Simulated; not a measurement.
# N8Si4Mn4F, r2SCAN: a self-consistent calculation at fixed positions

Program: an electronic-structure code (development build), plane waves with its own PAW datasets. The cell is a crystal's, with a point defect. It was generated, and needn't be a real material.

## Input

Lengths are in Å, energies in eV and positions fractional. Keys for the starting density, mixing and convergence are left out.

```yaml
crystal:
  lattice:
    - [5.552143, 0.04613, -0.010831]
    - [0.057071, 6.853332, 0.06367]
    - [-0.01042, 0.049512, 5.261967]
  atoms:
    - { symbol: "N", position: [0.045249, 0.074957, 0.386791] }
    - { symbol: "N", position: [0.924495, 0.896659, 0.911784] }
    - { symbol: "N", position: [0.478775, 0.577208, 0.834239] }
    - { symbol: "N", position: [0.513172, 0.402075, 0.301079] }
    - { symbol: "N", position: [0.098672, 0.674739, 0.442056] }
    - { symbol: "N", position: [0.906079, 0.304016, 0.922327] }
    - { symbol: "N", position: [0.363495, 0.155256, 0.88915] }
    - { symbol: "N", position: [0.595055, 0.821616, 0.434644] }
    - { symbol: Si, position: [0.090398, 0.084016, 0.993516] }
    - { symbol: Si, position: [0.960452, 0.887449, 0.46996] }
    - { symbol: Si, position: [0.420125, 0.643051, 0.442084] }
    - { symbol: Si, position: [0.586786, 0.391999, 0.972038] }
    - { symbol: Mn, position: [0.06432, 0.615236, 0.975767], spin: -4.5 }
    - { symbol: Mn, position: [0.93448, 0.382293, 0.518247], spin: 4.5 }
    - { symbol: Mn, position: [0.4008, 0.132025, 0.499975], spin: 4.5 }
    - { symbol: Mn, position: [0.562975, 0.863805, 0.002557], spin: 4.5 }
    - { symbol: F, position: [0.197291, 0.326494, 0.23498] }
kpoints:
  mp_grid: { grid: [3, 3, 4], shift: [0.0, 0.5, 0.5] }
magnetization:
  spin_polarized: true
scf:
  occupations: { method: fermi_dirac, width: 0.051 }
hamiltonian:
  pseudopotentials: { kind: paw }
  xc: r2scan
total_charge: 2
basis:
  ecutwfc: 500
```

## Result

- Free energy: -22081.7087 eV per cell, -1298.9240 eV per atom (its zero depends on the PAW datasets)
- Energy extrapolated to zero smearing: -22081.6770 eV per cell
- Valence electrons: 121
- k-points at the start of the run: 18
- Spin: collinear
- Total spin moment of the cell: about 7.8 μB

Electrons near each atom are the smooth valence density's integral over a sphere (radii in Å: N 1.02, Si 1.40, Mn 1.40, F 0.96). The spheres may overlap, only waves up to 11 Å⁻¹ are summed, and the values aren't ionic charges. The spin moments are the program's own, from other spheres that don't overlap.

| Atom | Electrons | Spin moment, μB |
|---|---|---|
| N 1 | 5.28 | -0.04 |
| N 2 | 5.01 | 0.05 |
| N 3 | 5.06 | -0.05 |
| N 4 | 4.90 | -0.40 |
| N 5 | 5.11 | 0.00 |
| N 6 | 4.91 | -0.09 |
| N 7 | 4.95 | -0.15 |
| N 8 | 5.02 | -0.05 |
| Si 9 | 5.14 | 0.01 |
| Si 10 | 5.57 | 0.00 |
| Si 11 | 4.97 | 0.01 |
| Si 12 | 5.08 | 0.01 |
| Mn 13 | 13.79 | -3.91 |
| Mn 14 | 13.84 | 3.93 |
| Mn 15 | 14.04 | 3.77 |
| Mn 16 | 13.93 | 3.84 |
| F 17 | 6.76 | -0.19 |

Long-wave Fourier components of the smooth valence density, as its integral over the cell times exp(-iG·r), in electrons:

| h k l | d, Å | Re | Im |
|---|---|---|---|
| 0 1 0 | 6.852 | -3.60 | -4.59 |
| 1 0 0 | 5.551 | 3.85 | -9.68 |
| 0 0 1 | 5.261 | 1.14 | -3.23 |
| 1 1 0 | 4.349 | -26.8 | -2.78 |
| 1 -1 0 | 4.279 | -9.55 | 3.81 |
| 0 1 1 | 4.211 | -5.09 | 21.2 |
| 0 1 -1 | 4.136 | 3.26 | 20.4 |
| 1 0 -1 | 3.827 | 4.57 | 3.03 |
| 1 0 1 | 3.811 | -6.74 | 4.47 |
| 0 2 0 | 3.426 | -4.86 | 4.53 |
| 1 1 1 | 3.366 | 2.56 | 12.7 |
| 1 -1 -1 | 3.344 | -3.38 | 18.2 |
| 1 1 -1 | 3.338 | -1.20 | 7.78 |
| 1 -1 1 | 3.296 | 4.03 | 4.09 |

This state isn't known to be the ground state.
